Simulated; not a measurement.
# SnTl2Cl6, a composed functional: a self-consistent calculation at fixed positions

Program: an electronic-structure code (development build), plane waves with its own PAW datasets. The cell is a slab in vacuum. It was generated, and needn't be a real material.

## Input

Lengths are in Å, energies in eV and positions fractional. Keys for the starting density, mixing and convergence are left out.

```yaml
crystal:
  lattice:
    - [7.394334, 0.0, 0.0]
    - [-0.070929, 6.93838, 0.0]
    - [0.0, 0.0, 20.06839468]
  atoms:
    - { symbol: Sn, position: [0.368273, 0.567993, 0.55965733] }
    - { symbol: Tl, position: [0.394309, 0.0785, 0.44757516] }
    - { symbol: Tl, position: [0.904141, 0.600834, 0.43641388] }
    - { symbol: Cl, position: [0.657984, 0.855506, 0.56417161] }
    - { symbol: Cl, position: [0.897859, 0.085475, 0.42453707] }
    - { symbol: Cl, position: [0.143198, 0.369403, 0.56165803] }
    - { symbol: Cl, position: [0.37902, 0.564298, 0.42355157] }
    - { symbol: Cl, position: [0.596035, 0.361567, 0.57644843] }
    - { symbol: Cl, position: [0.115838, 0.842803, 0.57527811] }
kpoints:
  mp_grid: { grid: [3, 3, 1], shift: [0.0, 0.0, 0.0] }
magnetization:
  spin_polarized: false
scf:
  occupations: { method: fermi_dirac }
  lower_state_search: "off"
hamiltonian:
  pseudopotentials: { kind: paw }
  xc: { exchange: { rpbe: 0.56, b88: 0.44 }, correlation: pbe }
efield:
  axis: 3
  dipole_correction: true
basis:
  ecutwfc: 420
```

## Result

- Free energy: -35486.8909 eV per cell, -3942.9879 eV per atom (its zero depends on the PAW datasets)
- Energy extrapolated to zero smearing: -35486.8764 eV per cell
- Valence electrons: 82
- k-points at the start of the run: 5
- Spin: not polarised

Electrons near each atom are the smooth valence density's integral over a sphere (radii in Å: Sn 1.40, Tl 1.40, Cl 1.28). The spheres may overlap, only waves up to 11 Å⁻¹ are summed, and the values aren't ionic charges.

| Atom | Electrons |
|---|---|
| Sn 1 | 12.31 |
| Tl 2 | 11.07 |
| Tl 3 | 11.07 |
| Cl 4 | 6.07 |
| Cl 5 | 6.13 |
| Cl 6 | 6.34 |
| Cl 7 | 6.14 |
| Cl 8 | 6.25 |
| Cl 9 | 6.09 |

Long-wave Fourier components of the smooth valence density, as its integral over the cell times exp(-iG·r), in electrons:

| h k l | d, Å | Re | Im |
|---|---|---|---|
| 0 0 1 | 20.068 | -73.9 | 1.28 |
| 0 0 2 | 10.034 | 52.1 | -2.18 |
| 1 0 0 | 7.394 | -7.25 | -10.3 |
| 0 1 0 | 6.938 | -11.2 | 6.41 |
| 1 0 1 | 6.938 | 10.1 | 5.49 |
| 1 0 -1 | 6.938 | 3.59 | 13.7 |
| 0 0 3 | 6.689 | -23.3 | 2.46 |
| 0 1 1 | 6.558 | 8.26 | -9.59 |
| 0 1 -1 | 6.558 | 11.8 | -1.92 |
| 1 0 2 | 5.952 | -11.6 | -0.61 |
| 1 0 -2 | 5.952 | 0.03 | -14.9 |
| 0 1 2 | 5.707 | -3.72 | 11.0 |
| 0 1 -2 | 5.707 | -10.2 | -3.09 |
| 1 -1 0 | 5.086 | 2.89 | 1.94 |

This state isn't known to be the ground state.
